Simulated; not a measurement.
# Te2Ho2, PBE: a self-consistent calculation at fixed positions

Program: an electronic-structure code (development build), plane waves with its own PAW datasets. The cell matches entry 1539383 of the Crystallography Open Database, at 1.003 times its volume per atom.

## Input

Lengths are in Å, energies in eV and positions fractional. Keys for the starting density, mixing and convergence are left out.

```yaml
crystal:
  lattice:
    - [0.0, 3.04791408, 3.04791408]
    - [3.04791408, 0.0, 3.04791408]
    - [6.09582817, 6.09582817, 0.0]
  atoms:
    - { symbol: Te, position: [0.5, 0.5, 0.25] }
    - { symbol: Te, position: [0.5, 0.5, 0.75] }
    - { symbol: Ho, position: [0.0, 0.0, 0.0], spin: 4.0 }
    - { symbol: Ho, position: [0.0, 0.0, 0.5], spin: -4.0 }
kpoints:
  mp_grid: { grid: [5, 5, 3], shift: [0.0, 0.0, 0.0] }
magnetization:
  spin_polarized: true
scf:
  occupations: { method: gaussian, width: 0.0196 }
hamiltonian:
  pseudopotentials: { kind: paw }
  xc: pbe
basis:
  ecutwfc: 420
```

## Result

- Free energy: -36604.4983 eV per cell, -9151.1246 eV per atom (its zero depends on the PAW datasets)
- Energy extrapolated to zero smearing: -36604.4972 eV per cell
- Valence electrons: 74
- k-points at the start of the run: 38 (the crystal's symmetry wasn't imposed)
- Spin: collinear
- Total spin moment of the cell: about 0.0 μB

Electrons near each atom are the smooth valence density's integral over a sphere (radii in Å: Te 1.40, Ho 1.40). The spheres may overlap, only waves up to 11 Å⁻¹ are summed, and the values aren't ionic charges. The spin moments are the program's own, from other spheres that don't overlap.

| Atom | Electrons | Spin moment, μB |
|---|---|---|
| Te 1 | 14.33 | 0.00 |
| Te 2 | 14.33 | 0.00 |
| Ho 3 | 18.95 | 3.33 |
| Ho 4 | 18.95 | -3.33 |

Long-wave Fourier components of the smooth valence density, as its integral over the cell times exp(-iG·r), in electrons:

| h k l | d, Å | Re | Im |
|---|---|---|---|
| 0 0 2 | 3.519 | 8.48 | 0.00 |
| 1 1 2 | 3.519 | 8.48 | 0.00 |
| 1 0 0 | 3.519 | 8.48 | 0.00 |
| 0 1 0 | 3.519 | 8.48 | 0.00 |
| 0 1 2 | 3.048 | 46.5 | 0.00 |
| 1 0 2 | 3.048 | 46.5 | 0.00 |
| 1 1 0 | 3.048 | 46.5 | 0.00 |
| 1 1 4 | 2.155 | 33.7 | 0.00 |
| 0 1 -2 | 2.155 | 33.7 | 0.00 |
| 1 0 -2 | 2.155 | 33.7 | 0.00 |
| 2 1 2 | 2.155 | 33.7 | 0.00 |
| 1 2 2 | 2.155 | 33.7 | 0.00 |
| 1 -1 0 | 2.155 | 33.7 | 0.00 |
| 0 1 4 | 1.838 | 6.44 | 0.00 |

This state isn't known to be the ground state. An open f shell has many self-consistent states, and a run often ends in a higher one.
